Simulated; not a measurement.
# CrO3Ba, LDA +U: a self-consistent calculation at fixed positions

Program: an electronic-structure code (development build), plane waves with its own PAW datasets. The cell is a known structure type with other elements put in, at an estimated volume. It was generated, and needn't be a real material.

## Input

Lengths are in Å, energies in eV and positions fractional. Keys for the starting density, mixing and convergence are left out.

```yaml
crystal:
  lattice:
    - [3.74944138, 0.0, 0.0]
    - [0.0, 3.74944138, 0.0]
    - [0.0, 0.0, 3.74944138]
  atoms:
    - { symbol: Cr, position: [0.0, 0.0, 0.0], spin: 2.0 }
    - { symbol: O, position: [0.5, 0.0, 0.0] }
    - { symbol: O, position: [0.0, 0.5, 0.0] }
    - { symbol: O, position: [0.0, 0.0, 0.5] }
    - { symbol: Ba, position: [0.5, 0.5, 0.5] }
kpoints:
  mp_grid: { grid: [5, 5, 5], shift: [0.5, 0.5, 0.5] }
magnetization:
  spin_polarized: true
scf:
  occupations: { method: fermi_dirac }
hamiltonian:
  pseudopotentials: { kind: paw }
  xc: lda
  hubbard:
    projectors: all-electron-ortho-atomic
    sites: [{ species: Cr, l: d, u_eff: 4.93 }]
basis:
  ecutwfc: 420
```

## Result

- Free energy: -10768.4107 eV per cell, -2153.6821 eV per atom (its zero depends on the PAW datasets)
- Energy extrapolated to zero smearing: -10768.3754 eV per cell
- Valence electrons: 42
- k-points at the start of the run: 10
- Spin: collinear
- Total spin moment of the cell: about 2.0 μB

Electrons near each atom are the smooth valence density's integral over a sphere (radii in Å: Cr 1.40, O 0.95, Ba 1.40). The spheres may overlap, only waves up to 11 Å⁻¹ are summed, and the values aren't ionic charges. The spin moments are the program's own, from other spheres that don't overlap.

| Atom | Electrons | Spin moment, μB |
|---|---|---|
| Cr 1 | 15.17 | 1.90 |
| O 2 | 5.77 | -0.11 |
| O 3 | 5.77 | -0.11 |
| O 4 | 5.77 | -0.11 |
| Ba 5 | 7.60 | -0.02 |

Eigenvalues of the Hubbard occupation matrices (spin up; spin down):

- Cr 1 3d: 0.38 0.38 0.87 0.87 0.87; 0.15 0.15 0.15 0.30 0.30

Long-wave Fourier components of the smooth valence density, as the integral over the cell of the density times exp(-iG·r), in electrons:

| h k l | d, Å | Re | Im |
|---|---|---|---|
| 0 0 1 | 3.749 | 10.5 | 0.00 |
| 0 1 0 | 3.749 | 10.5 | 0.00 |
| 1 0 0 | 3.749 | 10.5 | 0.00 |
| 0 1 1 | 2.651 | 7.00 | 0.00 |
| 0 1 -1 | 2.651 | 7.00 | 0.00 |
| 1 0 1 | 2.651 | 7.00 | 0.00 |
| 1 0 -1 | 2.651 | 7.00 | 0.00 |
| 1 1 0 | 2.651 | 7.00 | 0.00 |
| 1 -1 0 | 2.651 | 7.00 | 0.00 |
| 1 1 1 | 2.165 | -4.37 | 0.00 |
| 1 1 -1 | 2.165 | -4.37 | 0.00 |
| 1 -1 1 | 2.165 | -4.37 | 0.00 |
| 1 -1 -1 | 2.165 | -4.37 | 0.00 |
| 0 0 2 | 1.875 | 14.9 | 0.00 |

This state isn't known to be the ground state.
